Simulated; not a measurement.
# Mg2Na2As2, a composed functional: a self-consistent calculation at fixed positions

Program: an electronic-structure code (development build), plane waves with its own PAW datasets. The cell is a crystal's, with a point defect. It was generated, and needn't be a real material.

## Input

Lengths are in Å, energies in eV and positions fractional. Keys for the starting density, mixing and convergence are left out.

```yaml
crystal:
  lattice:
    - [4.188942, -0.01165, -0.014551]
    - [-0.01165, 4.278933, 0.094945]
    - [-0.023488, 0.15326, 7.190644]
  atoms:
    - { symbol: Mg, position: [0.993064, 0.992279, 0.00807] }
    - { symbol: Na, position: [0.504709, 0.489728, 0.975563] }
    - { symbol: Na, position: [0.474262, 0.027485, 0.657172] }
    - { symbol: Mg, position: [0.005393, 0.537552, 0.343192] }
    - { symbol: As, position: [0.501988, 0.014739, 0.238805] }
    - { symbol: As, position: [0.005258, 0.484646, 0.770606] }
kpoints:
  mp_grid: { grid: [4, 4, 3], shift: [0.5, 0.0, 0.5] }
magnetization:
  spin_polarized: false
scf:
  occupations: { method: gaussian, width: 0.2173 }
  lower_state_search: "off"
hamiltonian:
  pseudopotentials: { kind: paw }
  xc: { exchange: { rpbe: 0.32, slater: 0.68 }, correlation: lda }
basis:
  ecutwfc: 420
```

## Result

- Free energy: -16411.8116 eV per cell, -2735.3019 eV per atom (its zero depends on the PAW datasets)
- Energy extrapolated to zero smearing: -16411.7922 eV per cell
- Valence electrons: 68
- k-points at the start of the run: 24
- Spin: not polarised

Electrons near each atom are the smooth valence density's integral over a sphere (radii in Å: Mg 1.40, Na 1.40, As 1.40). The spheres may overlap, only waves up to 11 Å⁻¹ are summed, and the values aren't ionic charges.

| Atom | Electrons |
|---|---|
| Mg 1 | 9.06 |
| Na 2 | 8.66 |
| Na 3 | 8.30 |
| Mg 4 | 8.69 |
| As 5 | 14.12 |
| As 6 | 14.16 |

Long-wave Fourier components of the smooth valence density, as the integral over the cell of the density times exp(-iG·r), in electrons:

| h k l | d, Å | Re | Im |
|---|---|---|---|
| 0 0 1 | 7.185 | 10.6 | 0.16 |
| 0 1 0 | 4.276 | 0.09 | -1.81 |
| 1 0 0 | 4.189 | 1.18 | -1.15 |
| 0 1 1 | 3.747 | 2.84 | -12.9 |
| 1 0 -1 | 3.629 | -0.28 | -7.66 |
| 1 0 1 | 3.608 | 2.21 | 10.2 |
| 0 1 -1 | 3.606 | -2.55 | 11.3 |
| 0 0 2 | 3.593 | -13.5 | 3.12 |
| 1 -1 0 | 3.000 | -19.5 | -3.77 |
| 1 1 0 | 2.984 | -19.7 | 3.26 |
| 0 1 2 | 2.812 | -1.66 | -17.0 |
| 1 -1 -1 | 2.804 | 19.7 | 0.15 |
| 1 1 1 | 2.781 | 21.5 | 0.58 |
| 1 0 -2 | 2.736 | 1.38 | -12.1 |

This state isn't known to be the ground state.
